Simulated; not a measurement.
# Cu2Te2, r2SCAN: a self-consistent calculation at fixed positions

Program: an electronic-structure code (development build), plane waves with its own PAW datasets. The cell is a known structure type with other elements put in, at an estimated volume. It was generated, and needn't be a real material.

## Input

Lengths are in Å, energies in eV and positions fractional. Keys for the starting density, mixing and convergence are left out.

```yaml
crystal:
  lattice:
    - [2.84900999, 2.84900999, 0.0]
    - [-2.84900999, 2.84900999, 0.0]
    - [0.0, 0.0, 5.69801998]
  atoms:
    - { symbol: Cu, position: [0.0, 0.0, 0.0], spin: 1.0 }
    - { symbol: Cu, position: [0.5, 0.5, 0.5], spin: 1.0 }
    - { symbol: Te, position: [0.0, 0.0, 0.5] }
    - { symbol: Te, position: [0.5, 0.5, 0.0] }
kpoints:
  mp_grid: { grid: [5, 5, 3], shift: [0.0, 0.0, 0.0] }
magnetization:
  spin_polarized: true
scf:
  occupations: { method: fermi_dirac }
hamiltonian:
  pseudopotentials: { kind: paw }
  xc: r2scan
basis:
  ecutwfc: 500
```

## Result

- Free energy: -27251.7623 eV per cell, -6812.9406 eV per atom (its zero depends on the PAW datasets)
- Energy extrapolated to zero smearing: -27251.7107 eV per cell
- Valence electrons: 70
- k-points at the start of the run: 12
- Spin: collinear, with every site's spin moment under 0.01 μB

Electrons near each atom are the smooth valence density's integral over a sphere (radii in Å: Cu 1.40, Te 1.40). The spheres may overlap, only waves up to 11 Å⁻¹ are summed, and the values aren't ionic charges.

| Atom | Electrons |
|---|---|
| Cu 1 | 18.24 |
| Cu 2 | 18.24 |
| Te 3 | 13.92 |
| Te 4 | 13.92 |

Long-wave Fourier components of the smooth valence density, as the integral over the cell of the density times exp(-iG·r), in electrons:

| h k l | d, Å | Re | Im |
|---|---|---|---|
| 0 1 1 | 3.290 | 10.0 | 0.00 |
| 0 1 -1 | 3.290 | 10.0 | 0.00 |
| 1 0 1 | 3.290 | 10.0 | 0.00 |
| 1 0 -1 | 3.290 | 10.0 | 0.00 |
| 0 0 2 | 2.849 | 46.2 | 0.00 |
| 1 1 0 | 2.849 | 46.2 | 0.00 |
| 1 -1 0 | 2.849 | 46.2 | 0.00 |
| 0 2 0 | 2.015 | 35.0 | 0.00 |
| 1 1 2 | 2.015 | 35.0 | 0.00 |
| 1 1 -2 | 2.015 | 35.0 | 0.00 |
| 1 -1 2 | 2.015 | 35.0 | 0.00 |
| 1 -1 -2 | 2.015 | 35.0 | 0.00 |
| 2 0 0 | 2.015 | 35.0 | 0.00 |
| 1 2 1 | 1.718 | 10.5 | 0.00 |

This state isn't known to be the ground state.
